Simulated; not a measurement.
# SnTl2As2S6, LDA: a self-consistent calculation at fixed positions

Program: an electronic-structure code (development build), plane waves with its own PAW datasets. The cell is strained, with displaced atoms. It was generated, and needn't be a real material.

## Input

Lengths are in Å, energies in eV and positions fractional. Keys for the starting density, mixing and convergence are left out.

```yaml
crystal:
  lattice:
    - [6.6683, -0.046062, -0.253188]
    - [-3.374041, 5.836641, -0.002157]
    - [-0.271532, -0.159441, 7.234261]
  atoms:
    - { symbol: Sn, position: [0.031335, 0.012434, 0.010805] }
    - { symbol: Tl, position: [0.307839, 0.679153, 0.371492] }
    - { symbol: Tl, position: [0.683184, 0.361193, 0.632837] }
    - { symbol: As, position: [0.351956, 0.676037, 0.939538] }
    - { symbol: As, position: [0.654877, 0.300066, 0.075015] }
    - { symbol: S, position: [0.179491, 0.322762, 0.767365] }
    - { symbol: S, position: [0.639206, 0.925076, 0.759542] }
    - { symbol: S, position: [0.128524, 0.800428, 0.769175] }
    - { symbol: S, position: [0.843687, 0.69687, 0.212111] }
    - { symbol: S, position: [0.328539, 0.15225, 0.266495] }
    - { symbol: S, position: [0.846895, 0.190387, 0.232313] }
kpoints:
  mp_grid: { grid: [3, 3, 3], shift: [0.0, 0.5, 0.0] }
magnetization:
  spin_polarized: false
scf:
  occupations: { method: fermi_dirac }
  lower_state_search: "off"
hamiltonian:
  pseudopotentials: { kind: paw }
  xc: lda
basis:
  ecutwfc: 420
```

## Result

- Free energy: -42938.9319 eV per cell, -3903.5393 eV per atom (its zero depends on the PAW datasets)
- Energy extrapolated to zero smearing: -42938.9298 eV per cell
- Valence electrons: 106
- k-points at the start of the run: 14
- Spin: not polarised

Electrons near each atom are the smooth valence density's integral over a sphere (radii in Å: Sn 1.40, Tl 1.40, As 1.40, S 1.32). The spheres may overlap, only waves up to 11 Å⁻¹ are summed, and the values aren't ionic charges.

| Atom | Electrons |
|---|---|
| Sn 1 | 12.33 |
| Tl 2 | 11.14 |
| Tl 3 | 11.16 |
| As 4 | 14.01 |
| As 5 | 14.16 |
| S 6 | 5.20 |
| S 7 | 5.20 |
| S 8 | 5.24 |
| S 9 | 5.25 |
| S 10 | 5.26 |
| S 11 | 5.44 |

Long-wave Fourier components of the smooth valence density, as the integral over the cell of the density times exp(-iG·r), in electrons:

| h k l | d, Å | Re | Im |
|---|---|---|---|
| 0 0 1 | 7.213 | 24.6 | -1.63 |
| 1 -1 0 | 5.815 | -12.3 | -1.86 |
| 0 1 0 | 5.809 | -3.11 | -1.58 |
| 1 0 0 | 5.734 | -6.47 | -2.54 |
| 1 0 -1 | 4.693 | 2.12 | 0.64 |
| 1 -1 -1 | 4.627 | 10.6 | 1.43 |
| 0 1 -1 | 4.627 | 12.1 | 0.92 |
| 1 -1 1 | 4.433 | 1.86 | 1.39 |
| 0 1 1 | 4.428 | 5.51 | -3.01 |
| 1 0 1 | 4.308 | 5.43 | -2.20 |
| 0 0 2 | 3.607 | 2.89 | -2.21 |
| 1 -2 0 | 3.371 | 36.0 | 2.40 |
| 2 -1 0 | 3.327 | 38.9 | -6.11 |
| 1 1 0 | 3.324 | 37.6 | -0.44 |

This state isn't known to be the ground state.
